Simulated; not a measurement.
# Os3Rh, a composed functional +U: a self-consistent calculation at fixed positions

Program: an electronic-structure code (development build), plane waves with its own PAW datasets. The cell is a known structure type with other elements put in, at an estimated volume. It was generated, and needn't be a real material.

## Input

Lengths are in Å, energies in eV and positions fractional. Keys for the starting density, mixing and convergence are left out.

```yaml
crystal:
  lattice:
    - [3.724392, 0.0, 0.0]
    - [0.0, 3.724392, 0.0]
    - [0.0, 0.0, 3.724392]
  atoms:
    - { symbol: Os, position: [0.0, 0.5, 0.5] }
    - { symbol: Os, position: [0.5, 0.0, 0.5] }
    - { symbol: Os, position: [0.5, 0.5, 0.0] }
    - { symbol: Rh, position: [0.0, 0.0, 0.0] }
kpoints:
  mp_grid: { grid: [5, 5, 5], shift: [0.0, 0.0, 0.0] }
magnetization:
  spin_polarized: false
scf:
  occupations: { method: fermi_dirac }
  lower_state_search: "off"
hamiltonian:
  pseudopotentials: { kind: paw }
  xc: { exchange: r2scan, correlation: pbesol }
  hubbard:
    projectors: all-electron-ortho-atomic
    sites:
      - { species: Os, l: d, u_eff: 1.98 }
      - { species: Rh, l: d, u_eff: 3.73 }
basis:
  ecutwfc: 500
```

## Result

- Free energy: -40644.8109 eV per cell, -10161.2027 eV per atom (its zero depends on the PAW datasets)
- Energy extrapolated to zero smearing: -40644.7430 eV per cell
- Valence electrons: 65
- k-points at the start of the run: 10
- Spin: not polarised

Electrons near each atom are the smooth valence density's integral over a sphere (radii in Å: Os 1.40, Rh 1.40). The spheres may overlap, only waves up to 11 Å⁻¹ are summed, and the values aren't ionic charges.

| Atom | Electrons |
|---|---|
| Os 1 | 15.41 |
| Os 2 | 15.41 |
| Os 3 | 15.41 |
| Rh 4 | 17.08 |

Eigenvalues of the Hubbard occupation matrices (for one spin):

- Os 1 5d: 0.62 0.67 0.69 0.69 0.79
- Os 2 5d: 0.62 0.67 0.69 0.69 0.79
- Os 3 5d: 0.62 0.67 0.69 0.69 0.79
- Rh 4 4d: 0.79 0.79 0.79 0.89 0.89

Long-wave Fourier components of the smooth valence density, as its integral over the cell times exp(-iG·r), in electrons:

| h k l | d, Å | Re | Im |
|---|---|---|---|
| 0 0 1 | 3.724 | 1.58 | 0.00 |
| 0 1 0 | 3.724 | 1.58 | 0.00 |
| 1 0 0 | 3.724 | 1.58 | 0.00 |
| 0 1 1 | 2.634 | 1.68 | 0.00 |
| 0 1 -1 | 2.634 | 1.68 | 0.00 |
| 1 0 1 | 2.634 | 1.68 | 0.00 |
| 1 0 -1 | 2.634 | 1.68 | 0.00 |
| 1 1 0 | 2.634 | 1.68 | 0.00 |
| 1 -1 0 | 2.634 | 1.68 | 0.00 |
| 1 1 1 | 2.150 | 24.8 | 0.00 |
| 1 1 -1 | 2.150 | 24.8 | 0.00 |
| 1 -1 1 | 2.150 | 24.8 | 0.00 |
| 1 -1 -1 | 2.150 | 24.8 | 0.00 |
| 0 0 2 | 1.862 | 19.2 | 0.00 |

This state isn't known to be the ground state.
